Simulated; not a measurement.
# CuCrS2, r2SCAN: a self-consistent calculation at fixed positions

Program: an electronic-structure code (development build), plane waves with its own PAW datasets. The cell is a known structure type with other elements put in, then strained and with its atoms displaced. It was generated, and needn't be a real material.

## Input

Lengths are in Å, energies in eV and positions fractional. Keys for the starting density, mixing and convergence are left out.

```yaml
crystal:
  lattice:
    - [1.693825, -2.938472, 0.008432]
    - [-1.679024, 0.969042, 6.591985]
    - [-1.71543, -2.950945, -0.002848]
  atoms:
    - { symbol: Cu, position: [0.312064, 0.460312, 0.831071], spin: 1.0 }
    - { symbol: Cr, position: [0.99163, 0.002844, 0.999983], spin: 3.0 }
    - { symbol: S, position: [0.545304, 0.811129, 0.723696] }
    - { symbol: S, position: [0.474977, 0.195353, 0.257143] }
kpoints:
  mp_grid: { grid: [6, 3, 6], shift: [0.5, 0.0, 0.0] }
magnetization:
  spin_polarized: true
scf:
  occupations: { method: fermi_dirac }
hamiltonian:
  pseudopotentials: { kind: paw }
  xc: r2scan
basis:
  ecutwfc: 500
```

## Result

- Free energy: -11828.1052 eV per cell, -2957.0263 eV per atom (its zero depends on the PAW datasets)
- Energy extrapolated to zero smearing: -11828.1048 eV per cell
- Valence electrons: 45
- k-points at the start of the run: 54
- Spin: collinear
- Total spin moment of the cell: about 3.0 μB

Electrons near each atom are the smooth valence density's integral over a sphere (radii in Å: Cu 1.40, Cr 1.40, S 1.32). The spheres may overlap, only waves up to 11 Å⁻¹ are summed, and the values aren't ionic charges. The spin moments are the program's own, from other spheres that don't overlap.

| Atom | Electrons | Spin moment, μB |
|---|---|---|
| Cu 1 | 18.21 | 0.02 |
| Cr 2 | 13.68 | 2.60 |
| S 3 | 5.55 | -0.04 |
| S 4 | 5.58 | 0.00 |

Long-wave Fourier components of the smooth valence density, as the integral over the cell of the density times exp(-iG·r), in electrons:

| h k l | d, Å | Re | Im |
|---|---|---|---|
| 0 1 0 | 6.598 | -1.00 | -4.65 |
| 0 2 0 | 3.299 | 18.7 | 7.06 |
| 0 0 1 | 2.929 | 15.7 | 12.5 |
| 1 0 1 | 2.913 | 17.5 | -10.8 |
| 1 -1 0 | 2.906 | 17.0 | 12.2 |
| 0 1 1 | 2.832 | 0.75 | -14.1 |
| 1 0 0 | 2.825 | -1.03 | -12.3 |
| 1 -1 1 | 2.821 | -1.43 | 13.5 |
| 0 1 -1 | 2.546 | 2.40 | 9.35 |
| 1 1 1 | 2.533 | 0.88 | 8.33 |
| 1 -2 0 | 2.521 | 1.01 | -7.78 |
| 1 1 0 | 2.369 | 7.92 | 13.2 |
| 0 2 1 | 2.365 | 6.13 | 12.6 |
| 1 -2 1 | 2.361 | 8.21 | -12.1 |

This state isn't known to be the ground state.
